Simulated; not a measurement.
# PrAg, PBE: a self-consistent calculation at fixed positions

Program: an electronic-structure code (development build), plane waves with its own PAW datasets. The cell matches entry 1509512 of the Crystallography Open Database, at 1.013 times its volume per atom.

## Input

Lengths are in Å, energies in eV and positions fractional. Keys for the starting density, mixing and convergence are left out.

```yaml
crystal:
  lattice:
    - [3.75116016, 0.0, 0.0]
    - [0.0, 3.75116016, 0.0]
    - [0.0, 0.0, 3.75116016]
  atoms:
    - { symbol: Pr, position: [0.5, 0.5, 0.5] }
    - { symbol: Ag, position: [0.0, 0.0, 0.0] }
kpoints:
  mp_grid: { grid: [5, 5, 5], shift: [0.0, 0.0, 0.0] }
magnetization:
  spin_polarized: false
scf:
  occupations: { method: gaussian, width: 0.0337 }
  lower_state_search: "off"
hamiltonian:
  pseudopotentials: { kind: paw }
  xc: pbe
basis:
  ecutwfc: 420
```

## Result

- Free energy: -14524.6235 eV per cell, -7262.3118 eV per atom (its zero depends on the PAW datasets)
- Energy extrapolated to zero smearing: -14524.6180 eV per cell
- Valence electrons: 32
- k-points at the start of the run: 10
- Spin: not polarised

Electrons near each atom are the smooth valence density's integral over a sphere (radii in Å: Pr 1.40, Ag 1.40). The spheres may overlap, only waves up to 11 Å⁻¹ are summed, and the values aren't ionic charges.

| Atom | Electrons |
|---|---|
| Pr 1 | 10.38 |
| Ag 2 | 18.09 |

Long-wave Fourier components of the smooth valence density, as its integral over the cell times exp(-iG·r), in electrons:

| h k l | d, Å | Re | Im |
|---|---|---|---|
| 0 0 1 | 3.751 | 7.25 | 0.00 |
| 0 1 0 | 3.751 | 7.25 | 0.00 |
| 1 0 0 | 3.751 | 7.25 | 0.00 |
| 0 1 1 | 2.652 | 16.0 | 0.00 |
| 0 1 -1 | 2.652 | 16.0 | 0.00 |
| 1 0 1 | 2.652 | 16.0 | 0.00 |
| 1 0 -1 | 2.652 | 16.0 | 0.00 |
| 1 1 0 | 2.652 | 16.0 | 0.00 |
| 1 -1 0 | 2.652 | 16.0 | 0.00 |
| 1 1 1 | 2.166 | 5.99 | 0.00 |
| 1 1 -1 | 2.166 | 5.99 | 0.00 |
| 1 -1 1 | 2.166 | 5.99 | 0.00 |
| 1 -1 -1 | 2.166 | 5.99 | 0.00 |
| 0 0 2 | 1.876 | 9.52 | 0.00 |

This state isn't known to be the ground state.
